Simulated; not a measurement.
# Hg2CuHf, r2SCAN0: a self-consistent calculation at fixed positions

Program: an electronic-structure code (development build), plane waves with its own PAW datasets. The cell is strained, with displaced atoms. It was generated, and needn't be a real material.

## Input

Lengths are in Å, energies in eV and positions fractional. Keys for the starting density, mixing and convergence are left out.

```yaml
crystal:
  lattice:
    - [0.014908, 3.566912, 3.547488]
    - [3.58369, 0.011747, 3.550648]
    - [3.583411, 3.569793, 0.012026]
  atoms:
    - { symbol: Hg, position: [0.992876, 0.014065, 0.010307] }
    - { symbol: Hg, position: [0.762471, 0.748353, 0.747121] }
    - { symbol: Cu, position: [0.48478, 0.503162, 0.505562], spin: 1.0 }
    - { symbol: Hf, position: [0.249313, 0.257194, 0.247018] }
kpoints:
  mp_grid: { grid: [5, 5, 5], shift: [0, 0, 0] }
magnetization:
  spin_polarized: true
scf:
  occupations: { method: fermi_dirac, width: 0.0179 }
hamiltonian:
  pseudopotentials: { kind: paw }
  xc: r2scan0
basis:
  ecutwfc: 500
```

## Result

- Free energy: -50006.3440 eV per cell, -12501.5860 eV per atom (its zero depends on the PAW datasets)
- Energy extrapolated to zero smearing: -50006.3439 eV per cell
- Valence electrons: 85
- k-points at the start of the run: 63
- Spin: collinear
- Total spin moment of the cell: about 0.1 μB

Electrons near each atom are the smooth valence density's integral over a sphere (radii in Å: Hg 1.40, Cu 1.40, Hf 1.40). The spheres may overlap, only waves up to 11 Å⁻¹ are summed, and the values aren't ionic charges. The spin moments are the program's own, from other spheres that don't overlap.

| Atom | Electrons | Spin moment, μB |
|---|---|---|
| Hg 1 | 18.64 | 0.01 |
| Hg 2 | 18.53 | 0.00 |
| Cu 3 | 18.27 | 0.02 |
| Hf 4 | 23.54 | 0.07 |

Long-wave Fourier components of the smooth valence density, as its integral over the cell times exp(-iG·r), in electrons:

| h k l | d, Å | Re | Im |
|---|---|---|---|
| 1 1 1 | 4.126 | -1.40 | 2.63 |
| 0 1 0 | 4.108 | -2.14 | -5.96 |
| 0 0 1 | 4.108 | -0.92 | -5.36 |
| 1 0 0 | 4.103 | 0.33 | -5.87 |
| 0 1 1 | 3.576 | -3.52 | -2.94 |
| 1 0 1 | 3.562 | -3.32 | 1.08 |
| 1 1 0 | 3.543 | -3.30 | 2.31 |
| 1 1 2 | 2.529 | 49.6 | -2.13 |
| 1 2 1 | 2.522 | 49.4 | -3.22 |
| 1 -1 0 | 2.519 | 49.4 | 2.75 |
| 2 1 1 | 2.515 | 49.3 | -0.46 |
| 1 0 -1 | 2.511 | 49.2 | 1.66 |
| 0 1 -1 | 2.509 | 49.4 | -1.09 |
| 1 2 2 | 2.159 | -4.21 | -6.58 |

This state isn't known to be the ground state.
